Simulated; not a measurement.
# B2Ru3Nd, HSE06: a self-consistent calculation at fixed positions

Program: an electronic-structure code (development build), plane waves with its own PAW datasets. The cell is a known structure type with other elements put in, at an estimated volume. It was generated, and needn't be a real material.

## Input

Lengths are in Å, energies in eV and positions fractional. Keys for the starting density, mixing and convergence are left out.

```yaml
crystal:
  lattice:
    - [2.822672, 4.889009, 0.0]
    - [-2.822672, 4.889009, 0.0]
    - [0.0, 0.0, 3.027637]
  atoms:
    - { symbol: B, position: [0.3333, 0.3334, 0.0] }
    - { symbol: B, position: [0.6666, 0.6667, 0.0] }
    - { symbol: Ru, position: [0.5, 0.5, 0.5], spin: 2.0 }
    - { symbol: Ru, position: [0.5, 0.0, 0.5], spin: -2.0 }
    - { symbol: Ru, position: [0.0, 0.5, 0.5], spin: -2.0 }
    - { symbol: Nd, position: [0.0, 0.0, 0.0], spin: 3.0 }
kpoints:
  mp_grid: { grid: [2, 2, 4], shift: [0, 0, 0] }
magnetization:
  spin_polarized: true
scf:
  occupations: { method: fermi_dirac }
hamiltonian:
  pseudopotentials: { kind: paw }
  xc: hse06
basis:
  ecutwfc: 420
```

## Result

The hybrid ran on the mesh above. Its free energy and density were then corrected to a 4×4×6 mesh, by adding the change that a PBE run showed between the two meshes.

- Free energy: -25290.1031 eV per cell, -4215.0172 eV per atom (its zero depends on the PAW datasets)
- Valence electrons: 68
- Spin: collinear
- Total spin moment of the cell: about 2.8 μB

Electrons near each atom are the smooth valence density's integral over a sphere (radii in Å: B 1.15, Ru 1.40, Nd 1.40). The spheres may overlap, only waves up to 11 Å⁻¹ are summed, and the values aren't ionic charges. The spin moments are the program's own, from other spheres that don't overlap.

| Atom | Electrons | Spin moment, μB |
|---|---|---|
| B 1 | 3.01 | 0.02 |
| B 2 | 3.01 | 0.02 |
| Ru 3 | 15.42 | -0.03 |
| Ru 4 | 15.41 | -0.04 |
| Ru 5 | 15.41 | -0.04 |
| Nd 6 | 11.53 | 3.04 |

Long-wave Fourier components of the smooth valence density, as its integral over the cell times exp(-iG·r), in electrons:

| h k l | d, Å | Re | Im |
|---|---|---|---|
| 0 1 0 | 4.889 | -5.21 | 0.00 |
| 1 0 0 | 4.889 | -5.21 | 0.00 |
| 1 1 0 | 4.889 | -5.21 | 0.00 |
| 0 0 1 | 3.028 | -19.9 | 0.00 |
| 1 -1 0 | 2.823 | -0.90 | 0.00 |
| 1 2 0 | 2.823 | -0.90 | 0.00 |
| 2 1 0 | 2.823 | -0.90 | 0.00 |
| 0 1 1 | 2.574 | 12.4 | 0.00 |
| 0 1 -1 | 2.574 | 12.4 | 0.00 |
| 1 0 1 | 2.574 | 12.4 | 0.00 |
| 1 0 -1 | 2.574 | 12.4 | 0.00 |
| 1 1 1 | 2.574 | 12.4 | 0.00 |
| 1 1 -1 | 2.574 | 12.4 | 0.00 |
| 0 2 0 | 2.445 | 26.9 | 0.00 |

This state isn't known to be the ground state. A hybrid can settle in a wrong state on a partly filled d or f shell, so these values are doubtful.
